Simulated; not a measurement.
# O8Mg2Na4Si2, a composed functional: a self-consistent calculation at fixed positions

Program: an electronic-structure code (development build), plane waves with its own PAW datasets. The cell matches entry 2106243 of the Crystallography Open Database, at 1.016 times its volume per atom.

## Input

Lengths are in Å, energies in eV and positions fractional. Keys for the starting density, mixing and convergence are left out.

```yaml
crystal:
  lattice:
    - [7.051991, 0.0, 0.0]
    - [0.0, 5.512918, 0.0]
    - [0.002765, 0.0, 5.287737]
  atoms:
    - { symbol: O, position: [0.71678, 0.60026, 0.43548] }
    - { symbol: O, position: [0.21678, 0.39974, 0.93548] }
    - { symbol: O, position: [0.27791, 0.71452, 0.31204] }
    - { symbol: O, position: [0.77791, 0.28548, 0.81204] }
    - { symbol: Mg, position: [0.0, 0.18612, 0.0] }
    - { symbol: Mg, position: [0.5, 0.81388, 0.5] }
    - { symbol: O, position: [0.93827, 0.21182, 0.36245] }
    - { symbol: O, position: [0.43827, 0.78818, 0.86245] }
    - { symbol: O, position: [0.55832, 0.15553, 0.42645] }
    - { symbol: O, position: [0.05832, 0.84447, 0.92645] }
    - { symbol: Na, position: [0.49469, 0.18565, 0.98922] }
    - { symbol: Na, position: [0.99469, 0.81435, 0.48922] }
    - { symbol: Na, position: [0.7499, 0.6718, 0.98468] }
    - { symbol: Na, position: [0.2499, 0.3282, 0.48468] }
    - { symbol: Si, position: [0.24768, 0.68748, 0.00561] }
    - { symbol: Si, position: [0.74768, 0.31252, 0.50561] }
kpoints:
  mp_grid: { grid: [3, 3, 4], shift: [0.5, 0.5, 0.5] }
magnetization:
  spin_polarized: false
scf:
  occupations: { method: fermi_dirac }
  lower_state_search: "off"
hamiltonian:
  pseudopotentials: { kind: paw }
  xc:
    exchange: { pbe: { weight: 1.0, kappa: 0.933, mu: 0.1504 } }
    correlation: pbesol
basis:
  ecutwfc: 420
```

## Result

- Free energy: -15533.0487 eV per cell, -970.8155 eV per atom (its zero depends on the PAW datasets)
- Energy extrapolated to zero smearing: -15533.0487 eV per cell
- Valence electrons: 112
- k-points at the start of the run: 12
- Spin: not polarised

Electrons near each atom are the smooth valence density's integral over a sphere (radii in Å: O 0.95, Mg 1.40, Na 1.40, Si 1.40). The spheres may overlap, only waves up to 11 Å⁻¹ are summed, and the values aren't ionic charges.

| Atom | Electrons |
|---|---|
| O 1 | 5.83 |
| O 2 | 5.83 |
| O 3 | 5.85 |
| O 4 | 5.85 |
| Mg 5 | 9.90 |
| Mg 6 | 9.90 |
| O 7 | 5.83 |
| O 8 | 5.83 |
| O 9 | 5.82 |
| O 10 | 5.82 |
| Na 11 | 8.45 |
| Na 12 | 8.45 |
| Na 13 | 8.37 |
| Na 14 | 8.37 |
| Si 15 | 7.10 |
| Si 16 | 7.10 |

Long-wave Fourier components of the smooth valence density, as its integral over the cell times exp(-iG·r), in electrons:

| h k l | d, Å | Re | Im |
|---|---|---|---|
| 0 1 0 | 5.513 | 0.90 | 0.00 |
| 1 1 0 | 4.343 | 1.22 | -5.55 |
| 1 -1 0 | 4.343 | -1.22 | 5.55 |
| 1 0 1 | 4.232 | 4.09 | -2.57 |
| 1 0 -1 | 4.229 | 8.86 | 0.46 |
| 0 1 1 | 3.816 | 0.07 | -7.26 |
| 0 1 -1 | 3.816 | -0.07 | -7.26 |
| 2 0 0 | 3.526 | 8.52 | 0.57 |
| 1 1 1 | 3.357 | 3.02 | -2.60 |
| 1 -1 1 | 3.357 | 3.02 | -2.60 |
| 1 1 -1 | 3.356 | 0.66 | -1.10 |
| 1 -1 -1 | 3.356 | 0.66 | -1.10 |
| 2 1 0 | 2.970 | 31.8 | 0.79 |
| 2 -1 0 | 2.970 | 31.8 | 0.79 |

This state isn't known to be the ground state.
